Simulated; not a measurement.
# TbGe2Co2, a composed functional: a self-consistent calculation at fixed positions

Program: an electronic-structure code (development build), plane waves with its own PAW datasets. The cell is strained, with displaced atoms. It was generated, and needn't be a real material.

## Input

Lengths are in Å, energies in eV and positions fractional. Keys for the starting density, mixing and convergence are left out.

```yaml
crystal:
  lattice:
    - [-0.002229, 3.971865, 0.089193]
    - [3.988865, -0.002229, 0.048964]
    - [1.931155, 1.871584, -4.965334]
  atoms:
    - { symbol: Tb, position: [0.025187, 0.021283, 0.979992] }
    - { symbol: Ge, position: [0.35244, 0.43519, 0.238244] }
    - { symbol: Ge, position: [0.626507, 0.615319, 0.733249] }
    - { symbol: Co, position: [0.782522, 0.290542, 0.445679] }
    - { symbol: Co, position: [0.225418, 0.768263, 0.490352] }
kpoints:
  mp_grid: { grid: [5, 5, 4], shift: [0.0, 0.0, 0.5] }
magnetization:
  spin_polarized: false
scf:
  occupations: { method: methfessel_paxton, width: 0.116 }
  lower_state_search: "off"
hamiltonian:
  pseudopotentials: { kind: paw }
  xc: { exchange: { b88: 0.9, rpbe: 0.1 }, correlation: pbe }
basis:
  ecutwfc: 420
```

## Result

- Free energy: -28845.3694 eV per cell, -5769.0739 eV per atom (its zero depends on the PAW datasets)
- Energy extrapolated to zero smearing: -28845.3752 eV per cell
- Valence electrons: 81
- k-points at the start of the run: 50
- Spin: not polarised

Electrons near each atom are the smooth valence density's integral over a sphere (radii in Å: Tb 1.40, Ge 1.40, Co 1.39). The spheres may overlap, only waves up to 11 Å⁻¹ are summed, and the values aren't ionic charges.

| Atom | Electrons |
|---|---|
| Tb 1 | 16.92 |
| Ge 2 | 13.56 |
| Ge 3 | 13.31 |
| Co 4 | 16.95 |
| Co 5 | 16.95 |

Long-wave Fourier components of the smooth valence density, as its integral over the cell times exp(-iG·r), in electrons:

| h k l | d, Å | Re | Im |
|---|---|---|---|
| 0 0 1 | 5.029 | -14.4 | -4.10 |
| 1 0 0 | 3.750 | 4.28 | -3.22 |
| 0 1 0 | 3.739 | -6.63 | 1.46 |
| 0 1 1 | 3.676 | 0.21 | 0.64 |
| 1 0 1 | 3.636 | -3.59 | -3.13 |
| 1 -1 0 | 2.816 | 4.44 | -0.15 |
| 1 1 1 | 2.810 | 5.01 | -1.67 |
| 1 0 -1 | 2.620 | 16.5 | -1.58 |
| 0 1 -1 | 2.598 | 23.9 | -6.87 |
| 0 1 2 | 2.536 | 29.7 | 2.52 |
| 0 0 2 | 2.515 | 12.6 | 7.93 |
| 1 1 0 | 2.506 | 33.5 | -7.67 |
| 1 0 2 | 2.506 | 19.1 | 2.90 |
| 1 -1 -1 | 2.472 | 26.3 | -3.10 |

This state isn't known to be the ground state.
